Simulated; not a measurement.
# Ba2Zn2P2F2, HSE06: a self-consistent calculation at fixed positions

Program: an electronic-structure code (development build), plane waves with its own PAW datasets. The cell is strained, with displaced atoms. It was generated, and needn't be a real material.

## Input

Lengths are in Å, energies in eV and positions fractional. Keys for the starting density, mixing and convergence are left out.

```yaml
crystal:
  lattice:
    - [4.263741, 0.056715, -0.00597]
    - [0.056715, 4.204658, 0.068518]
    - [-0.013584, 0.155907, 9.681909]
  atoms:
    - { symbol: Ba, position: [0.250825, 0.245323, 0.327552] }
    - { symbol: Ba, position: [0.743211, 0.756315, 0.672324] }
    - { symbol: Zn, position: [0.241659, 0.745169, 0.993474] }
    - { symbol: Zn, position: [0.748715, 0.252644, 0.998628] }
    - { symbol: P, position: [0.73866, 0.738759, 0.145398] }
    - { symbol: P, position: [0.263699, 0.244255, 0.857979] }
    - { symbol: F, position: [0.252548, 0.723304, 0.502886] }
    - { symbol: F, position: [0.745148, 0.255299, 0.501675] }
kpoints:
  mp_grid: { grid: [3, 3, 1], shift: [0, 0, 0] }
magnetization:
  spin_polarized: false
scf:
  occupations: { method: fermi_dirac }
hamiltonian:
  pseudopotentials: { kind: paw }
  xc: hse06
basis:
  ecutwfc: 420
```

## Result

The hybrid ran on the mesh above. Its free energy and density were then corrected to a 4×4×2 mesh, by adding the change that a PBE run showed between the two meshes.

- Free energy: -21685.3204 eV per cell, -2710.6650 eV per atom (its zero depends on the PAW datasets)
- Valence electrons: 68
- k-points at the start of the run: 5
- Spin: not polarised

Electrons near each atom are the smooth valence density's integral over a sphere (radii in Å: Ba 1.40, Zn 1.40, P 1.39, F 0.96). The spheres may overlap, only waves up to 11 Å⁻¹ are summed, and the values aren't ionic charges.

| Atom | Electrons |
|---|---|
| Ba 1 | 7.31 |
| Ba 2 | 7.33 |
| Zn 3 | 11.25 |
| Zn 4 | 11.24 |
| P 5 | 4.53 |
| P 6 | 4.57 |
| F 7 | 6.74 |
| F 8 | 6.74 |

Long-wave Fourier components of the smooth valence density, as its integral over the cell times exp(-iG·r), in electrons:

| h k l | d, Å | Re | Im |
|---|---|---|---|
| 0 0 1 | 9.678 | 6.65 | 0.69 |
| 0 0 2 | 4.839 | 24.7 | 0.64 |
| 1 0 0 | 4.263 | -0.63 | 0.01 |
| 0 1 0 | 4.202 | -1.49 | -0.10 |
| 1 0 -1 | 3.906 | 4.55 | 0.17 |
| 0 1 1 | 3.901 | -4.10 | 0.28 |
| 1 0 1 | 3.896 | -3.46 | -0.21 |
| 0 1 -1 | 3.809 | 5.17 | -0.23 |
| 0 0 3 | 3.226 | 9.73 | 1.92 |
| 0 1 2 | 3.225 | 8.38 | 0.02 |
| 1 0 -2 | 3.204 | -10.6 | -0.17 |
| 1 0 2 | 3.193 | 11.1 | 0.09 |
| 0 1 -2 | 3.123 | -11.1 | -0.38 |
| 1 1 0 | 3.033 | 17.3 | 1.19 |

This state isn't known to be the ground state.
